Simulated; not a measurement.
# K2Ta2Mn2, a composed functional: a self-consistent calculation at fixed positions

Program: an electronic-structure code (development build), plane waves with its own PAW datasets. The cell is a known structure type with other elements put in, then strained and with its atoms displaced. It was generated, and needn't be a real material.

## Input

Lengths are in Å, energies in eV and positions fractional. Keys for the starting density, mixing and convergence are left out.

```yaml
crystal:
  lattice:
    - [4.216685, 0.027702, -0.018063]
    - [0.027702, 4.300959, -0.013961]
    - [-0.032487, -0.02511, 7.476833]
  atoms:
    - { symbol: K, position: [0.998355, 0.50969, 0.645782] }
    - { symbol: K, position: [0.510788, 0.999619, 0.346645] }
    - { symbol: Ta, position: [0.00873, 0.514161, 0.180481] }
    - { symbol: Ta, position: [0.533996, 0.986354, 0.807642] }
    - { symbol: Mn, position: [0.002708, 0.001342, 0.00199], spin: 4.5 }
    - { symbol: Mn, position: [0.490584, 0.498147, 0.999307], spin: -4.5 }
kpoints:
  mp_grid: { grid: [4, 4, 3], shift: [0, 0, 0] }
magnetization:
  spin_polarized: true
scf:
  occupations: { method: fermi_dirac }
hamiltonian:
  pseudopotentials: { kind: paw }
  xc:
    exchange: pbe
    correlation: pbe
    exx: { coeff: 0.302, omega: 0.221 }
basis:
  ecutwfc: 420
```

## Result

- Free energy: -30730.2042 eV per cell, -5121.7007 eV per atom (its zero depends on the PAW datasets)
- Energy extrapolated to zero smearing: -30730.1579 eV per cell
- Valence electrons: 74
- k-points at the start of the run: 26
- Spin: collinear
- Total spin moment of the cell: about 0.4 μB

Electrons near each atom are the smooth valence density's integral over a sphere (radii in Å: K 1.40, Ta 1.40, Mn 1.40). The spheres may overlap, only waves up to 11 Å⁻¹ are summed, and the values aren't ionic charges. The spin moments are the program's own, from other spheres that don't overlap.

| Atom | Electrons | Spin moment, μB |
|---|---|---|
| K 1 | 7.97 | -0.14 |
| K 2 | 7.97 | -0.15 |
| Ta 3 | 11.41 | -1.48 |
| Ta 4 | 11.34 | -1.50 |
| Mn 5 | 14.64 | 3.43 |
| Mn 6 | 14.62 | 3.45 |

Long-wave Fourier components of the smooth valence density, as its integral over the cell times exp(-iG·r), in electrons:

| h k l | d, Å | Re | Im |
|---|---|---|---|
| 0 0 1 | 7.476 | 27.8 | 0.00 |
| 0 1 0 | 4.301 | 0.01 | 1.75 |
| 1 0 0 | 4.216 | 0.23 | 0.96 |
| 0 1 -1 | 3.738 | -0.06 | -5.05 |
| 0 0 2 | 3.738 | 8.33 | -1.21 |
| 0 1 1 | 3.717 | -0.61 | 5.25 |
| 1 0 -1 | 3.686 | 2.14 | 4.62 |
| 1 0 1 | 3.659 | -1.32 | -5.98 |
| 1 1 0 | 3.030 | -2.49 | 2.91 |
| 1 -1 0 | 2.991 | -2.16 | 2.15 |
| 0 1 -2 | 2.830 | -1.43 | -18.5 |
| 1 1 -1 | 2.819 | 20.6 | 0.93 |
| 0 1 2 | 2.812 | -0.75 | 16.4 |
| 1 0 -2 | 2.809 | 2.39 | 16.4 |

This state isn't known to be the ground state.
